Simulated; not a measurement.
# Cr2S2, LDA with spin-orbit coupling: a self-consistent calculation at fixed positions

Program: an electronic-structure code (development build), plane waves with its own PAW datasets. The cell is a known structure type with other elements put in, at an estimated volume, with no exact symmetry. It was generated, and needn't be a real material.

## Input

Lengths are in Å, energies in eV and positions fractional. Keys for the starting density, mixing and convergence are left out.

```yaml
crystal:
  lattice:
    - [3.48491, -0.002216, -0.005835]
    - [-1.744374, 3.003294, -0.000803]
    - [-0.009738, -0.007169, 5.799362]
  atoms:
    - { symbol: Cr, position: [0.989374, 0.010355, 0.992851], spin: 2.82, spin_axis: [0.0, 0.0, 1.0] }
    - { symbol: Cr, position: [0.014632, 0.010273, 0.502816], spin: 2.82, spin_axis: [0.86603, 0.0, -0.5] }
    - { symbol: S, position: [0.318174, 0.667611, 0.246015] }
    - { symbol: S, position: [0.681034, 0.356658, 0.755788] }
kpoints:
  mp_grid: { grid: [6, 6, 3], shift: [0.5, 0.0, 0.5] }
magnetization:
  noncollinear: true
  spin_orbit: true
scf:
  occupations: { method: fermi_dirac }
hamiltonian:
  pseudopotentials: { kind: paw_fr }
  xc: lda
basis:
  ecutwfc: 420
```

## Result

The moments were held by a constraint that the input above leaves out: spin_locking {"lock_directions": true}.

- Free energy: -8386.9760 eV per cell, -2096.7440 eV per atom (its zero depends on the PAW datasets)
- Energy extrapolated to zero smearing: -8386.9277 eV per cell
- Valence electrons: 40
- k-points at the start of the run: 108
- Spin: spinor wavefunctions
- Total spin moment of the cell: about (2.5, 0.0, 1.3) μB

Electrons near each atom are the smooth valence density's integral over a sphere (radii in Å: Cr 1.40, S 1.32). The spheres may overlap, only waves up to 11 Å⁻¹ are summed, and the values aren't ionic charges. The spin moments are the program's own, under a smooth weight round each atom that overlaps its neighbours', so an atom can show some of a neighbour's spin and they needn't add up to the total.

| Atom | Electrons | Spin moment (x, y, z), μB |
|---|---|---|
| Cr 1 | 13.44 | 0.01, 0.00, 2.40 |
| Cr 2 | 13.35 | 2.20, 0.00, -1.27 |
| S 3 | 5.48 | 0.04, 0.00, 0.02 |
| S 4 | 5.53 | 0.04, 0.00, 0.03 |

Long-wave Fourier components of the smooth valence density, as the integral over the cell of the density times exp(-iG·r), in electrons:

| h k l | d, Å | Re | Im |
|---|---|---|---|
| 0 0 1 | 5.799 | 0.29 | 0.77 |
| 1 -1 0 | 3.016 | 16.0 | 0.76 |
| 1 0 0 | 3.012 | 16.6 | -0.24 |
| 0 1 0 | 3.002 | 15.8 | -0.99 |
| 0 0 2 | 2.900 | 13.4 | 0.57 |
| 1 0 -1 | 2.678 | 3.74 | 0.87 |
| 1 -1 -1 | 2.677 | -3.63 | 0.53 |
| 1 -1 1 | 2.674 | 3.33 | 2.19 |
| 0 1 -1 | 2.669 | -3.51 | -0.31 |
| 1 0 1 | 2.669 | -3.80 | 1.95 |
| 0 1 1 | 2.663 | 3.33 | 0.27 |
| 1 0 -2 | 2.093 | 14.8 | -0.56 |
| 1 -1 -2 | 2.092 | 14.8 | 0.43 |
| 1 -1 2 | 2.088 | 14.8 | 1.16 |
